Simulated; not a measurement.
# Sc2Ge2Au2, a composed functional: a self-consistent calculation at fixed positions

Program: an electronic-structure code (development build), plane waves with its own PAW datasets. The cell is strained, with displaced atoms. It was generated, and needn't be a real material.

## Input

Lengths are in Å, energies in eV and positions fractional. Keys for the starting density, mixing and convergence are left out.

```yaml
crystal:
  lattice:
    - [2.06234, 3.601725, 0.120495]
    - [-2.039074, 3.588292, 0.004628]
    - [0.184115, 0.11479, 6.865974]
  atoms:
    - { symbol: Sc, position: [0.002252, 0.976388, 0.011963] }
    - { symbol: Sc, position: [0.962087, 0.006459, 0.515843] }
    - { symbol: Ge, position: [0.332314, 0.340833, 0.311516] }
    - { symbol: Ge, position: [0.649508, 0.668457, 0.827782] }
    - { symbol: Au, position: [0.352857, 0.360215, 0.718685] }
    - { symbol: Au, position: [0.643768, 0.645935, 0.186093] }
kpoints:
  mp_grid: { grid: [3, 3, 2], shift: [0, 0, 0] }
magnetization:
  spin_polarized: false
scf:
  occupations: { method: fermi_dirac }
hamiltonian:
  pseudopotentials: { kind: paw }
  xc:
    exchange: pbe
    correlation: pbe
    exx: { coeff: 0.179, omega: 0.212 }
basis:
  ecutwfc: 420
```

## Result

The hybrid ran on the mesh above. Its free energy and density were then corrected to a 5×5×3 mesh, by adding the change that a PBE run showed between the two meshes.

- Free energy: -39168.7834 eV per cell, -6528.1306 eV per atom (its zero depends on the PAW datasets)
- Valence electrons: 88
- k-points at the start of the run: 10
- Spin: not polarised

Electrons near each atom are the smooth valence density's integral over a sphere (radii in Å: Sc 1.40, Ge 1.40, Au 1.40). The spheres may overlap, only waves up to 11 Å⁻¹ are summed, and the values aren't ionic charges.

| Atom | Electrons |
|---|---|
| Sc 1 | 9.82 |
| Sc 2 | 9.67 |
| Ge 3 | 13.38 |
| Ge 4 | 13.59 |
| Au 5 | 18.30 |
| Au 6 | 18.35 |

Long-wave Fourier components of the smooth valence density, as the integral over the cell of the density times exp(-iG·r), in electrons:

| h k l | d, Å | Re | Im |
|---|---|---|---|
| 0 0 1 | 6.855 | 4.57 | 0.71 |
| 1 1 0 | 3.593 | -1.47 | 2.22 |
| 1 0 0 | 3.567 | -13.7 | 0.75 |
| 0 1 0 | 3.551 | -13.3 | 1.42 |
| 0 0 2 | 3.428 | -20.5 | -0.86 |
| 1 0 1 | 3.251 | 1.05 | 10.5 |
| 1 1 1 | 3.228 | -7.41 | -14.4 |
| 0 1 -1 | 3.194 | -4.54 | 14.2 |
| 1 1 -1 | 3.139 | 5.69 | -15.8 |
| 0 1 1 | 3.114 | 1.06 | 14.0 |
| 1 0 -1 | 3.084 | -5.10 | 11.7 |
| 1 0 2 | 2.555 | 28.6 | 2.10 |
| 1 1 2 | 2.523 | 17.3 | -6.69 |
| 0 1 -2 | 2.505 | 24.3 | 5.12 |

This state isn't known to be the ground state.
